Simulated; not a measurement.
# Ir4Si2O8, r2SCAN: a self-consistent calculation at fixed positions

Program: an electronic-structure code (development build), plane waves with its own PAW datasets. The cell is a known structure type with other elements put in, at an estimated volume. It was generated, and needn't be a real material.

## Input

Lengths are in Å, energies in eV and positions fractional. Keys for the starting density, mixing and convergence are left out.

```yaml
crystal:
  lattice:
    - [0.0, 4.2235973, 4.2235973]
    - [4.2235973, 0.0, 4.2235973]
    - [4.2235973, 4.2235973, 0.0]
  atoms:
    - { symbol: Ir, position: [0.625, 0.625, 0.625] }
    - { symbol: Ir, position: [0.125, 0.625, 0.625] }
    - { symbol: Ir, position: [0.625, 0.625, 0.125] }
    - { symbol: Ir, position: [0.625, 0.125, 0.625] }
    - { symbol: Si, position: [0.0, 0.0, 0.0] }
    - { symbol: Si, position: [0.25, 0.25, 0.25] }
    - { symbol: O, position: [0.3688, 0.3688, 0.3688] }
    - { symbol: O, position: [0.3564, 0.8812, 0.8812] }
    - { symbol: O, position: [0.3688, 0.3688, 0.8936] }
    - { symbol: O, position: [0.8812, 0.3564, 0.8812] }
    - { symbol: O, position: [0.8936, 0.3688, 0.3688] }
    - { symbol: O, position: [0.8812, 0.8812, 0.8812] }
    - { symbol: O, position: [0.3688, 0.8936, 0.3688] }
    - { symbol: O, position: [0.8812, 0.8812, 0.3564] }
kpoints:
  mp_grid: { grid: [4, 4, 4], shift: [0.0, 0.0, 0.0] }
magnetization:
  spin_polarized: false
scf:
  occupations: { method: fermi_dirac }
  lower_state_search: "off"
hamiltonian:
  pseudopotentials: { kind: paw }
  xc: r2scan
basis:
  ecutwfc: 500
```

## Result

- Free energy: -53609.2130 eV per cell, -3829.2295 eV per atom (its zero depends on the PAW datasets)
- Energy extrapolated to zero smearing: -53609.0654 eV per cell
- Valence electrons: 124
- k-points at the start of the run: 8
- Spin: not polarised

Electrons near each atom are the smooth valence density's integral over a sphere (radii in Å: Ir 1.40, Si 1.40, O 0.95). The spheres may overlap, only waves up to 11 Å⁻¹ are summed, and the values aren't ionic charges.

| Atom | Electrons |
|---|---|
| Ir 1 | 16.03 |
| Ir 2 | 16.03 |
| Ir 3 | 16.03 |
| Ir 4 | 16.03 |
| Si 5 | 5.53 |
| Si 6 | 5.53 |
| O 7 | 5.80 |
| O 8 | 5.80 |
| O 9 | 5.80 |
| O 10 | 5.80 |
| O 11 | 5.80 |
| O 12 | 5.80 |
| O 13 | 5.80 |
| O 14 | 5.80 |

Long-wave Fourier components of the smooth valence density, as its integral over the cell times exp(-iG·r), in electrons:

| h k l | d, Å | Re | Im |
|---|---|---|---|
| 0 0 1 | 4.877 | -15.3 | 15.3 |
| 0 1 0 | 4.877 | -15.3 | 15.3 |
| 1 0 0 | 4.877 | -15.3 | 15.3 |
| 1 1 1 | 4.877 | -15.3 | -15.3 |
| 0 1 -1 | 2.986 | 2.02 | 0.00 |
| 1 0 -1 | 2.986 | 2.02 | 0.00 |
| 1 1 2 | 2.986 | 2.02 | 0.00 |
| 1 2 1 | 2.986 | 2.02 | 0.00 |
| 1 -1 0 | 2.986 | 2.02 | 0.00 |
| 2 1 1 | 2.986 | 2.02 | 0.00 |
| 0 1 2 | 2.547 | 12.7 | 12.7 |
| 0 2 1 | 2.547 | 12.7 | 12.7 |
| 1 0 2 | 2.547 | 12.7 | 12.7 |
| 1 1 -1 | 2.547 | 12.7 | -12.7 |

This state isn't known to be the ground state.
